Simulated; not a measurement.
# O2PSH, PBE: a self-consistent calculation at fixed positions

Program: an electronic-structure code (development build), plane waves with its own PAW datasets. The system is an isolated atom, molecule or cluster in a periodic box.

## Input

Lengths are in Å, energies in eV and positions fractional. Keys for the starting density, mixing and convergence are left out.

```yaml
crystal:
  lattice:
    - [11.95923, 0.0, 0.0]
    - [0.0, 10.719359, 0.0]
    - [0.0, 0.0, 12.630936]
  atoms:
    - { symbol: O, position: [0.469924722, 0.444117933, 0.608236818] }
    - { symbol: O, position: [0.528704379, 0.553360854, 0.623095256] }
    - { symbol: P, position: [0.601925926, 0.555882067, 0.508235629] }
    - { symbol: S, position: [0.539077509, 0.537233349, 0.376904744] }
    - { symbol: H, position: [0.398074074, 0.471772026, 0.594628459] }
kpoints:
  mp_grid: { grid: [1, 1, 1], shift: [0.0, 0.0, 0.0] }
magnetization:
  spin_polarized: false
scf:
  occupations: { method: fixed }
  lower_state_search: "off"
hamiltonian:
  pseudopotentials: { kind: paw }
  xc: pbe
basis:
  ecutwfc: 420
```

## Result

- Free energy: -2803.7630 eV per cell, -560.7526 eV per atom (its zero depends on the PAW datasets)
- Valence electrons: 24
- k-points at the start of the run: 1
- Spin: not polarised

Electrons near each atom are the smooth valence density's integral over a sphere (radii in Å: O 0.95, P 1.39, S 1.32, H 0.66). The spheres may overlap, only waves up to 11 Å⁻¹ are summed, and the values aren't ionic charges.

| Atom | Electrons |
|---|---|
| O 1 | 5.99 |
| O 2 | 5.86 |
| P 3 | 5.50 |
| S 4 | 5.54 |
| H 5 | 1.17 |

Long-wave Fourier components of the smooth valence density, as its integral over the cell times exp(-iG·r), in electrons:

| h k l | d, Å | Re | Im |
|---|---|---|---|
| 0 0 1 | 12.631 | -18.3 | 4.58 |
| 1 0 0 | 11.959 | -21.6 | 3.66 |
| 0 1 0 | 10.719 | -21.7 | 2.62 |
| 1 0 1 | 8.684 | 17.3 | -7.55 |
| 1 0 -1 | 8.684 | 15.3 | 1.39 |
| 0 1 1 | 8.173 | 17.3 | -6.25 |
| 0 1 -1 | 8.173 | 15.7 | 2.16 |
| 1 1 0 | 7.982 | 17.5 | -5.32 |
| 1 -1 0 | 7.982 | 21.5 | -1.07 |
| 1 1 1 | 6.748 | -14.8 | 8.03 |
| 1 1 -1 | 6.748 | -11.4 | 0.54 |
| 1 -1 1 | 6.748 | -16.5 | 5.51 |
| 1 -1 -1 | 6.748 | -16.2 | -3.38 |
| 0 0 2 | 6.316 | 5.47 | -7.09 |

This state isn't known to be the ground state.
